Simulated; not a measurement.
# H2Se4, r2SCAN: a self-consistent calculation at fixed positions

Program: an electronic-structure code (development build), plane waves with its own PAW datasets. The cell is a known structure type with other elements put in, then strained and with its atoms displaced. It was generated, and needn't be a real material.

## Input

Lengths are in Å, energies in eV and positions fractional. Keys for the starting density, mixing and convergence are left out.

```yaml
crystal:
  lattice:
    - [1.572014, 2.742706, -0.034569]
    - [-1.709142, 2.821877, -0.050777]
    - [0.063898, -0.194254, 12.446521]
  atoms:
    - { symbol: H, position: [0.316301, 0.295241, 0.234653] }
    - { symbol: H, position: [0.642876, 0.636608, 0.750526] }
    - { symbol: Se, position: [0.261965, 0.409437, 0.646457] }
    - { symbol: Se, position: [0.664597, 0.712834, 0.127485] }
    - { symbol: Se, position: [0.371558, 0.427346, 0.902817] }
    - { symbol: Se, position: [0.667112, 0.682166, 0.380114] }
kpoints:
  mp_grid: { grid: [6, 6, 2], shift: [0.0, 0.5, 0.0] }
magnetization:
  spin_polarized: false
scf:
  occupations: { method: fermi_dirac, width: 0.0103 }
  lower_state_search: "off"
hamiltonian:
  pseudopotentials: { kind: paw }
  xc: r2scan
basis:
  ecutwfc: 500
```

## Result

- Free energy: -21938.0230 eV per cell, -3656.3372 eV per atom (its zero depends on the PAW datasets)
- Energy extrapolated to zero smearing: -21938.0219 eV per cell
- Valence electrons: 66
- k-points at the start of the run: 36
- Spin: not polarised

Electrons near each atom are the smooth valence density's integral over a sphere (radii in Å: H 0.66, Se 1.40). The spheres may overlap, only waves up to 11 Å⁻¹ are summed, and the values aren't ionic charges.

| Atom | Electrons |
|---|---|
| H 1 | 0.44 |
| H 2 | 0.45 |
| Se 3 | 14.64 |
| Se 4 | 14.60 |
| Se 5 | 14.58 |
| Se 6 | 14.56 |

Long-wave Fourier components of the smooth valence density, as its integral over the cell times exp(-iG·r), in electrons:

| h k l | d, Å | Re | Im |
|---|---|---|---|
| 0 0 1 | 12.442 | 2.89 | -0.51 |
| 0 0 2 | 6.221 | -0.12 | -0.50 |
| 0 0 3 | 4.147 | 7.00 | -1.38 |
| 0 0 4 | 3.110 | -38.6 | 15.1 |
| 0 1 0 | 2.885 | -25.5 | 9.39 |
| 0 1 -1 | 2.826 | -20.7 | 7.54 |
| 0 1 1 | 2.796 | 18.8 | -8.09 |
| 1 1 0 | 2.779 | -15.5 | 3.20 |
| 1 0 0 | 2.765 | -18.6 | -0.02 |
| 1 1 -1 | 2.730 | 27.2 | -3.87 |
| 1 0 -1 | 2.704 | -28.7 | -2.69 |
| 1 0 1 | 2.695 | 18.2 | 2.14 |
| 1 1 1 | 2.695 | -17.6 | 11.0 |
| 0 1 -2 | 2.642 | -0.03 | 2.39 |

This state isn't known to be the ground state.
